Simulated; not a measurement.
# H2CrGa, r2SCAN: a self-consistent calculation at fixed positions

Program: an electronic-structure code (development build), plane waves with its own PAW datasets. The cell is a known structure type with other elements put in, then strained and with its atoms displaced. It was generated, and needn't be a real material.

## Input

Lengths are in Å, energies in eV and positions fractional. Keys for the starting density, mixing and convergence are left out.

```yaml
crystal:
  lattice:
    - [-0.010367, 2.624248, 2.697226]
    - [2.837847, -0.053796, 2.740655]
    - [2.84336, 2.67319, -0.059309]
  atoms:
    - { symbol: H, position: [0.216207, 0.255735, 0.260678] }
    - { symbol: H, position: [0.709795, 0.728365, 0.78367] }
    - { symbol: Cr, position: [0.946523, 0.015078, 0.05041] }
    - { symbol: Ga, position: [0.436681, 0.558316, 0.537143] }
kpoints:
  mp_grid: { grid: [6, 6, 6], shift: [0.5, 0.5, 0.5] }
magnetization:
  spin_polarized: false
scf:
  occupations: { method: fermi_dirac, width: 0.0501 }
  lower_state_search: "off"
hamiltonian:
  pseudopotentials: { kind: paw }
  xc: r2scan
basis:
  ecutwfc: 500
```

## Result

- Free energy: -7200.3540 eV per cell, -1800.0885 eV per atom (its zero depends on the PAW datasets)
- Energy extrapolated to zero smearing: -7200.3282 eV per cell
- Valence electrons: 29
- k-points at the start of the run: 108
- Spin: not polarised

Electrons near each atom are the smooth valence density's integral over a sphere (radii in Å: H 0.66, Cr 1.40, Ga 1.40). The spheres may overlap, only waves up to 11 Å⁻¹ are summed, and the values aren't ionic charges.

| Atom | Electrons |
|---|---|
| H 1 | 0.53 |
| H 2 | 0.53 |
| Cr 3 | 13.04 |
| Ga 4 | 12.01 |

Long-wave Fourier components of the smooth valence density, as its integral over the cell times exp(-iG·r), in electrons:

| h k l | d, Å | Re | Im |
|---|---|---|---|
| 0 0 1 | 3.225 | 0.22 | -0.92 |
| 0 1 0 | 3.217 | 0.84 | 2.46 |
| 1 0 0 | 3.146 | 0.50 | -0.43 |
| 1 1 1 | 3.131 | 0.53 | 1.13 |
| 0 1 1 | 2.846 | 14.3 | -8.49 |
| 1 1 0 | 2.747 | 16.0 | 2.05 |
| 1 0 1 | 2.674 | 15.8 | 1.43 |
| 1 0 -1 | 1.982 | 11.5 | 8.31 |
| 1 2 1 | 1.971 | 12.9 | -4.63 |
| 0 1 -1 | 1.954 | 13.7 | 0.65 |
| 1 -1 0 | 1.951 | 11.5 | 7.51 |
| 1 1 2 | 1.947 | 12.8 | -5.30 |
| 2 1 1 | 1.881 | 13.1 | 3.13 |
| 0 1 2 | 1.708 | -0.03 | 0.83 |

This state isn't known to be the ground state.
